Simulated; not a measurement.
# Ni2, LDA: a self-consistent calculation at fixed positions

Program: an electronic-structure code (development build), plane waves with its own PAW datasets. The cell is a known structure type with other elements put in, at an estimated volume. It was generated, and needn't be a real material.

## Input

Lengths are in Å, energies in eV and positions fractional. Keys for the starting density, mixing and convergence are left out.

```yaml
crystal:
  lattice:
    - [1.238673, 2.218251, 0.073188]
    - [-1.24181, 2.220062, 0.11114]
    - [-0.060356, 0.169243, 4.059313]
  atoms:
    - { symbol: Ni, position: [0.296036, 0.41935, 0.222015], spin: 1.12, spin_axis: [0.25367, -0.92941, -0.26804] }
    - { symbol: Ni, position: [0.707752, 0.600739, 0.678723], spin: 1.12, spin_axis: [0.91539, 0.32021, -0.24398] }
kpoints:
  mp_grid: { grid: [8, 8, 5], shift: [0.5, 0.5, 0.5] }
magnetization:
  noncollinear: true
  spin_orbit: false
scf:
  occupations: { method: fermi_dirac }
hamiltonian:
  pseudopotentials: { kind: paw }
  xc: lda
basis:
  ecutwfc: 420
```

## Result

The moments were held by a constraint that the input above leaves out: spin_locking {"lock_directions": true}.

- Free energy: -11546.3661 eV per cell, -5773.1830 eV per atom (its zero depends on the PAW datasets)
- Energy extrapolated to zero smearing: -11546.2838 eV per cell
- Valence electrons: 36
- k-points at the start of the run: 160
- Spin: spinor wavefunctions
- Total spin moment of the cell: about (0.3, -0.1, -0.1) μB

Electrons near each atom are the smooth valence density's integral over a sphere (radii in Å: Ni 1.38). The spheres may overlap, only waves up to 11 Å⁻¹ are summed, and the values aren't ionic charges. The spin moments are the program's own, under a smooth weight round each atom that overlaps its neighbours', so an atom can show some of a neighbour's spin and they needn't add up to the total.

| Atom | Electrons | Spin moment (x, y, z), μB |
|---|---|---|
| Ni 1 | 17.95 | 0.07, -0.22, -0.07 |
| Ni 2 | 17.95 | 0.22, 0.07, -0.06 |

Long-wave Fourier components of the smooth valence density, as its integral over the cell times exp(-iG·r), in electrons:

| h k l | d, Å | Re | Im |
|---|---|---|---|
| 0 0 1 | 4.047 | -3.95 | -1.27 |
| 1 1 0 | 2.213 | -6.50 | 0.49 |
| 1 0 0 | 2.164 | -6.08 | 0.07 |
| 0 1 0 | 2.163 | -18.7 | 1.18 |
| 0 0 2 | 2.024 | -16.5 | -11.8 |
| 1 1 1 | 2.014 | 20.2 | 4.86 |
| 0 1 1 | 1.963 | -8.34 | -2.12 |
| 1 0 1 | 1.920 | -17.6 | -5.45 |
| 1 0 -1 | 1.897 | 18.7 | -6.28 |
| 1 1 -1 | 1.877 | -16.6 | 6.78 |
| 0 1 -1 | 1.857 | 11.8 | -4.65 |
| 1 1 2 | 1.559 | 0.28 | 0.17 |
| 0 1 2 | 1.530 | 12.9 | 8.13 |
| 1 0 2 | 1.489 | 6.62 | 4.64 |
